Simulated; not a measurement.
# Li2In2F8, r2SCAN: a self-consistent calculation at fixed positions

Program: an electronic-structure code (development build), plane waves with its own PAW datasets. The cell is a known structure type with other elements put in, at an estimated volume. It was generated, and needn't be a real material.

## Input

Lengths are in Å, energies in eV and positions fractional. Keys for the starting density, mixing and convergence are left out.

```yaml
crystal:
  lattice:
    - [0.0, 5.254731, 0.0]
    - [5.254731, 0.0, 0.0]
    - [2.627365, 2.627365, -5.419021]
  atoms:
    - { symbol: Li, position: [0.375, 0.125, 0.75] }
    - { symbol: Li, position: [0.625, 0.875, 0.25] }
    - { symbol: In, position: [0.875, 0.625, 0.75] }
    - { symbol: In, position: [0.125, 0.375, 0.25] }
    - { symbol: F, position: [0.8725, 0.673, 0.0872] }
    - { symbol: F, position: [0.173, 0.0403, 0.5872] }
    - { symbol: F, position: [0.5403, 0.2398, 0.0872] }
    - { symbol: F, position: [0.7398, 0.3725, 0.5872] }
    - { symbol: F, position: [0.1275, 0.327, 0.9128] }
    - { symbol: F, position: [0.827, 0.9597, 0.4128] }
    - { symbol: F, position: [0.4597, 0.7602, 0.9128] }
    - { symbol: F, position: [0.2602, 0.6275, 0.4128] }
kpoints:
  mp_grid: { grid: [4, 4, 4], shift: [0.0, 0.0, 0.0] }
magnetization:
  spin_polarized: false
scf:
  occupations: { method: fermi_dirac, width: 0.0936 }
  lower_state_search: "off"
hamiltonian:
  pseudopotentials: { kind: paw }
  xc: r2scan
basis:
  ecutwfc: 500
```

## Result

- Free energy: -18123.2994 eV per cell, -1510.2750 eV per atom (its zero depends on the PAW datasets)
- Energy extrapolated to zero smearing: -18123.2994 eV per cell
- Valence electrons: 88
- k-points at the start of the run: 14
- Spin: not polarised

Electrons near each atom are the smooth valence density's integral over a sphere (radii in Å: Li 1.40, In 1.40, F 0.96). The spheres may overlap, only waves up to 11 Å⁻¹ are summed, and the values aren't ionic charges.

| Atom | Electrons |
|---|---|
| Li 1 | 3.44 |
| Li 2 | 3.44 |
| In 3 | 11.05 |
| In 4 | 11.05 |
| F 5 | 6.72 |
| F 6 | 6.72 |
| F 7 | 6.72 |
| F 8 | 6.72 |
| F 9 | 6.72 |
| F 10 | 6.72 |
| F 11 | 6.72 |
| F 12 | 6.72 |

Long-wave Fourier components of the smooth valence density, as the integral over the cell of the density times exp(-iG·r), in electrons:

| h k l | d, Å | Re | Im |
|---|---|---|---|
| 0 1 1 | 4.728 | -12.3 | 0.00 |
| 1 0 0 | 4.728 | 12.3 | 0.00 |
| 0 1 0 | 4.728 | -12.3 | 0.00 |
| 1 0 1 | 4.728 | -12.3 | 0.00 |
| 1 1 0 | 3.064 | -16.4 | 0.00 |
| 1 1 2 | 3.064 | 16.4 | 0.00 |
| 1 -1 -1 | 3.064 | -16.4 | 0.00 |
| 1 -1 1 | 3.064 | 16.4 | 0.00 |
| 0 1 2 | 2.977 | -3.42 | 0.00 |
| 0 1 -1 | 2.977 | -3.42 | 0.00 |
| 1 0 2 | 2.977 | 3.42 | 0.00 |
| 1 0 -1 | 2.977 | -3.42 | 0.00 |
| 0 0 2 | 2.709 | 1.83 | 0.00 |
| 0 2 1 | 2.627 | -11.9 | 0.00 |

This state isn't known to be the ground state.
